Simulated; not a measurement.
# Ga3Pd3Mn3, PBE: a self-consistent calculation at fixed positions

Program: an electronic-structure code (development build), plane waves with its own PAW datasets. The cell is a known structure type with other elements put in, then strained and with its atoms displaced. It was generated, and needn't be a real material.

## Input

Lengths are in Å, energies in eV and positions fractional. Keys for the starting density, mixing and convergence are left out.

```yaml
crystal:
  lattice:
    - [3.250092, 5.689349, 0.027266]
    - [-3.265216, 5.698081, 0.008601]
    - [0.010056, 0.011157, 3.529595]
  atoms:
    - { symbol: Ga, position: [0.338179, 0.331632, 0.991948] }
    - { symbol: Ga, position: [0.652555, 0.663136, 0.988239] }
    - { symbol: Ga, position: [0.010052, 0.991433, 0.492133] }
    - { symbol: Pd, position: [0.269105, 0.733731, 0.00044] }
    - { symbol: Pd, position: [0.738835, 0.003286, 0.997979] }
    - { symbol: Pd, position: [0.99052, 0.260695, 0.987121] }
    - { symbol: Mn, position: [0.590843, 0.407166, 0.488447] }
    - { symbol: Mn, position: [0.425921, 0.992255, 0.504386] }
    - { symbol: Mn, position: [0.000672, 0.591783, 0.492287] }
kpoints:
  mp_grid: { grid: [3, 3, 5], shift: [0.0, 0.5, 0.5] }
magnetization:
  spin_polarized: false
scf:
  occupations: { method: fermi_dirac }
  lower_state_search: "off"
hamiltonian:
  pseudopotentials: { kind: paw }
  xc: pbe
basis:
  ecutwfc: 420
```

## Result

- Free energy: -43962.7304 eV per cell, -4884.7478 eV per atom (its zero depends on the PAW datasets)
- Energy extrapolated to zero smearing: -43962.4362 eV per cell
- Valence electrons: 138
- k-points at the start of the run: 23
- Spin: not polarised

Electrons near each atom are the smooth valence density's integral over a sphere (radii in Å: Ga 1.40, Pd 1.40, Mn 1.40). The spheres may overlap, only waves up to 11 Å⁻¹ are summed, and the values aren't ionic charges.

| Atom | Electrons |
|---|---|
| Ga 1 | 12.45 |
| Ga 2 | 12.54 |
| Ga 3 | 12.65 |
| Pd 4 | 17.61 |
| Pd 5 | 17.54 |
| Pd 6 | 17.52 |
| Mn 7 | 14.35 |
| Mn 8 | 14.31 |
| Mn 9 | 14.25 |

Long-wave Fourier components of the smooth valence density, as its integral over the cell times exp(-iG·r), in electrons:

| h k l | d, Å | Re | Im |
|---|---|---|---|
| 1 1 0 | 5.694 | 6.78 | 0.05 |
| 0 1 0 | 5.662 | 3.97 | 0.63 |
| 1 0 0 | 5.649 | 1.74 | 1.09 |
| 0 0 1 | 3.530 | 14.8 | 0.86 |
| 1 2 0 | 3.284 | 0.68 | 5.35 |
| 2 1 0 | 3.276 | 2.59 | -4.56 |
| 1 -1 0 | 3.258 | -1.16 | 6.20 |
| 1 1 1 | 3.008 | 2.67 | -2.77 |
| 1 0 1 | 3.004 | -1.95 | -0.15 |
| 0 1 -1 | 2.998 | -2.27 | -1.76 |
| 0 1 1 | 2.993 | -0.93 | -0.94 |
| 1 1 -1 | 2.991 | -0.22 | 0.40 |
| 1 0 -1 | 2.982 | -2.18 | 0.39 |
| 2 2 0 | 2.847 | 6.19 | -2.84 |

This state isn't known to be the ground state.
